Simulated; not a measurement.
# Ag2Hg2As2S6, a composed functional: a self-consistent calculation at fixed positions

Program: an electronic-structure code (development build), plane waves with its own PAW datasets. The cell is a known structure type with other elements put in, at an estimated volume, with no exact symmetry. It was generated, and needn't be a real material.

## Input

Lengths are in Å, energies in eV and positions fractional. Keys for the starting density, mixing and convergence are left out.

```yaml
crystal:
  lattice:
    - [-7.73023042, -0.00796699, 0.03402795]
    - [-1.43085207, -5.65689566, 3.00979408]
    - [-1.41922303, 5.66301955, 3.0267482]
  atoms:
    - { symbol: Ag, position: [0.718333, 0.984734, 0.007454] }
    - { symbol: Ag, position: [0.240949, 0.978325, 0.961789] }
    - { symbol: Hg, position: [0.180964, 0.697351, 0.342577] }
    - { symbol: Hg, position: [0.706681, 0.33205, 0.673361] }
    - { symbol: As, position: [0.714052, 0.694925, 0.398244] }
    - { symbol: As, position: [0.22989, 0.374556, 0.625141] }
    - { symbol: S, position: [0.551664, 0.448001, 0.465418] }
    - { symbol: S, position: [0.098728, 0.404913, 0.395835] }
    - { symbol: S, position: [0.005149, 0.169104, 0.724923] }
    - { symbol: S, position: [0.523729, 0.77633, 0.199468] }
    - { symbol: S, position: [0.604886, 0.989662, 0.698482] }
    - { symbol: S, position: [0.069251, 0.760182, 0.027631] }
kpoints:
  mp_grid: { grid: [3, 4, 4], shift: [0.5, 0.0, 0.0] }
magnetization:
  spin_polarized: false
scf:
  occupations: { method: fermi_dirac }
  lower_state_search: "off"
hamiltonian:
  pseudopotentials: { kind: paw }
  xc:
    exchange: { pbe: { weight: 1.0, kappa: 0.501, mu: 0.2791 } }
    correlation: lyp
basis:
  ecutwfc: 420
```

## Result

- Free energy: -58179.2095 eV per cell, -4848.2675 eV per atom (its zero depends on the PAW datasets)
- Energy extrapolated to zero smearing: -58179.2084 eV per cell
- Valence electrons: 144
- k-points at the start of the run: 26
- Spin: not polarised

Electrons near each atom are the smooth valence density's integral over a sphere (radii in Å: Ag 1.40, Hg 1.40, As 1.40, S 1.32). The spheres may overlap, only waves up to 11 Å⁻¹ are summed, and the values aren't ionic charges.

| Atom | Electrons |
|---|---|
| Ag 1 | 17.97 |
| Ag 2 | 18.05 |
| Hg 3 | 18.65 |
| Hg 4 | 18.70 |
| As 5 | 14.83 |
| As 6 | 14.18 |
| S 7 | 5.43 |
| S 8 | 5.65 |
| S 9 | 5.25 |
| S 10 | 5.28 |
| S 11 | 6.15 |
| S 12 | 5.41 |

Long-wave Fourier components of the smooth valence density, as the integral over the cell of the density times exp(-iG·r), in electrons:

| h k l | d, Å | Re | Im |
|---|---|---|---|
| 1 0 0 | 6.976 | -1.09 | 0.73 |
| 0 1 -1 | 5.660 | 8.45 | 3.01 |
| 0 0 1 | 5.324 | -8.38 | 5.28 |
| 1 0 1 | 5.315 | -8.09 | -5.16 |
| 1 1 0 | 5.314 | 5.07 | 6.24 |
| 0 1 0 | 5.311 | 5.16 | 9.48 |
| 1 1 -1 | 4.402 | -4.47 | -7.49 |
| 1 -1 1 | 4.388 | -2.50 | -2.72 |
| 1 0 -1 | 3.621 | 8.09 | 1.72 |
| 2 1 0 | 3.616 | 1.08 | 2.40 |
| 1 -1 0 | 3.613 | -9.53 | 2.29 |
| 2 0 1 | 3.613 | -5.35 | 2.86 |
| 2 0 0 | 3.488 | -54.9 | -44.0 |
| 1 1 1 | 3.338 | 6.74 | 2.50 |

This state isn't known to be the ground state.
